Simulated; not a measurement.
# In2Ni2O5, PBE: a self-consistent calculation at fixed positions

Program: an electronic-structure code (development build), plane waves with its own PAW datasets. The cell is a crystal's, with a point defect. It was generated, and needn't be a real material.

## Input

Lengths are in Å, energies in eV and positions fractional. Keys for the starting density, mixing and convergence are left out.

```yaml
crystal:
  lattice:
    - [3.338199, -0.044324, -0.005752]
    - [-1.707485, 2.897999, 0.010838]
    - [-0.021048, 0.033643, 11.993189]
  atoms:
    - { symbol: In, position: [0.954826, 0.977883, 0.00143] }
    - { symbol: In, position: [0.033178, 0.041155, 0.495076] }
    - { symbol: Ni, position: [0.67089, 0.30922, 0.262308] }
    - { symbol: Ni, position: [0.319899, 0.644485, 0.750387] }
    - { symbol: O, position: [0.710853, 0.355697, 0.082976] }
    - { symbol: O, position: [0.657187, 0.337144, 0.420807] }
    - { symbol: O, position: [0.349398, 0.715671, 0.918994] }
    - { symbol: O, position: [0.02338, 0.030171, 0.2624] }
    - { symbol: O, position: [0.9801, 0.005452, 0.758909] }
  symmetry: { detect: false, time_reversal: true }
kpoints:
  mp_grid: { grid: [6, 6, 2], shift: [0.5, 0.5, 0.5] }
magnetization:
  spin_polarized: true
scf:
  occupations: { method: fermi_dirac }
  lower_state_search: "off"
hamiltonian:
  pseudopotentials: { kind: paw }
  xc: pbe
total_charge: -2
basis:
  ecutwfc: 420
```

## Result

- Free energy: -25686.4062 eV per cell, -2854.0451 eV per atom (its zero depends on the PAW datasets)
- Energy extrapolated to zero smearing: -25686.3295 eV per cell
- Valence electrons: 94
- k-points at the start of the run: 36
- Spin: collinear
- Total spin moment of the cell: about 0.9 μB

Electrons near each atom are the smooth valence density's integral over a sphere (radii in Å: In 1.40, Ni 1.38, O 0.95). The spheres may overlap, only waves up to 11 Å⁻¹ are summed, and the values aren't ionic charges. The spin moments are the program's own, from other spheres that don't overlap.

| Atom | Electrons | Spin moment, μB |
|---|---|---|
| In 1 | 12.00 | 0.00 |
| In 2 | 11.83 | 0.01 |
| Ni 3 | 18.43 | -0.14 |
| Ni 4 | 18.13 | 0.81 |
| O 5 | 5.77 | 0.00 |
| O 6 | 5.82 | 0.00 |
| O 7 | 5.79 | 0.05 |
| O 8 | 5.73 | -0.01 |
| O 9 | 5.71 | 0.12 |

Long-wave Fourier components of the smooth valence density, as its integral over the cell times exp(-iG·r), in electrons:

| h k l | d, Å | Re | Im |
|---|---|---|---|
| 0 0 1 | 11.993 | 3.64 | -3.29 |
| 0 0 2 | 5.997 | -13.3 | 9.15 |
| 0 0 3 | 3.998 | 3.60 | -6.49 |
| 0 0 4 | 2.998 | 44.0 | -1.89 |
| 1 -1 0 | 2.920 | 1.18 | -0.14 |
| 0 1 0 | 2.875 | 3.98 | -6.58 |
| 1 0 0 | 2.854 | 4.67 | 4.37 |
| 1 -1 -1 | 2.841 | 24.7 | 1.77 |
| 1 -1 1 | 2.834 | -30.3 | 7.80 |
| 0 1 1 | 2.799 | -29.4 | 6.16 |
| 0 1 -1 | 2.792 | 27.9 | 9.30 |
| 1 0 -1 | 2.776 | -28.3 | -0.83 |
| 1 0 1 | 2.776 | 26.8 | 0.80 |
| 1 -1 -2 | 2.631 | 16.3 | -1.74 |

This state isn't known to be the ground state.
